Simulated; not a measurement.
# Ge4Ca2Be4, r2SCAN: a self-consistent calculation at fixed positions

Program: an electronic-structure code (development build), plane waves with its own PAW datasets. The cell is disordered. It was generated, and needn't be a real material.

## Input

Lengths are in Å, energies in eV and positions fractional. Keys for the starting density, mixing and convergence are left out.

```yaml
crystal:
  lattice:
    - [5.03356, -0.377749, -1.180103]
    - [-0.230497, 5.777846, 0.781862]
    - [0.446042, -0.562631, 5.500745]
  atoms:
    - { symbol: Ge, position: [0.011636, 0.432689, 0.236991] }
    - { symbol: Ge, position: [0.171631, 0.063084, 0.16023] }
    - { symbol: Ca, position: [0.390154, 0.747922, 0.520677] }
    - { symbol: Ca, position: [0.687124, 0.771238, 0.059553] }
    - { symbol: Be, position: [0.712043, 0.207804, 0.861774] }
    - { symbol: Be, position: [0.620863, 0.183004, 0.238522] }
    - { symbol: Ge, position: [0.019646, 0.970939, 0.721244] }
    - { symbol: Ge, position: [0.360595, 0.254652, 0.555645] }
    - { symbol: Be, position: [0.803129, 0.486002, 0.593624] }
    - { symbol: Be, position: [0.330406, 0.392715, 0.943099] }
kpoints:
  mp_grid: { grid: [4, 3, 4], shift: [0.5, 0.5, 0.5] }
magnetization:
  spin_polarized: false
scf:
  occupations: { method: cold, width: 0.0368 }
  lower_state_search: "off"
hamiltonian:
  pseudopotentials: { kind: paw }
  xc: r2scan
basis:
  ecutwfc: 500
```

## Result

- Free energy: -21223.7250 eV per cell, -2122.3725 eV per atom (its zero depends on the PAW datasets)
- Energy extrapolated to zero smearing: -21223.7249 eV per cell
- Valence electrons: 84
- k-points at the start of the run: 24
- Spin: not polarised

Electrons near each atom are the smooth valence density's integral over a sphere (radii in Å: Ge 1.40, Ca 1.40, Be 1.31). The spheres may overlap, only waves up to 11 Å⁻¹ are summed, and the values aren't ionic charges.

| Atom | Electrons |
|---|---|
| Ge 1 | 13.17 |
| Ge 2 | 13.31 |
| Ca 3 | 8.63 |
| Ca 4 | 8.58 |
| Be 5 | 1.89 |
| Be 6 | 1.95 |
| Ge 7 | 13.05 |
| Ge 8 | 13.31 |
| Be 9 | 1.65 |
| Be 10 | 1.80 |

Long-wave Fourier components of the smooth valence density, as its integral over the cell times exp(-iG·r), in electrons:

| h k l | d, Å | Re | Im |
|---|---|---|---|
| 0 1 0 | 5.777 | 11.4 | -7.49 |
| 0 0 1 | 5.492 | -5.48 | -7.31 |
| 1 0 0 | 5.083 | 11.5 | -17.8 |
| 1 -1 0 | 4.108 | 18.5 | -4.13 |
| 1 0 -1 | 4.016 | 12.6 | 18.7 |
| 0 1 1 | 4.000 | -0.45 | 16.4 |
| 0 1 -1 | 3.961 | 8.87 | -4.98 |
| 1 1 0 | 3.579 | -7.52 | -11.6 |
| 1 0 1 | 3.498 | 7.63 | 5.49 |
| 1 -1 -1 | 3.494 | -1.79 | -10.3 |
| 1 1 -1 | 3.131 | 10.4 | -25.8 |
| 1 -1 1 | 3.118 | 7.72 | 14.3 |
| 0 2 0 | 2.888 | 1.70 | 5.51 |
| 1 1 1 | 2.881 | -16.8 | 10.0 |

This state isn't known to be the ground state.
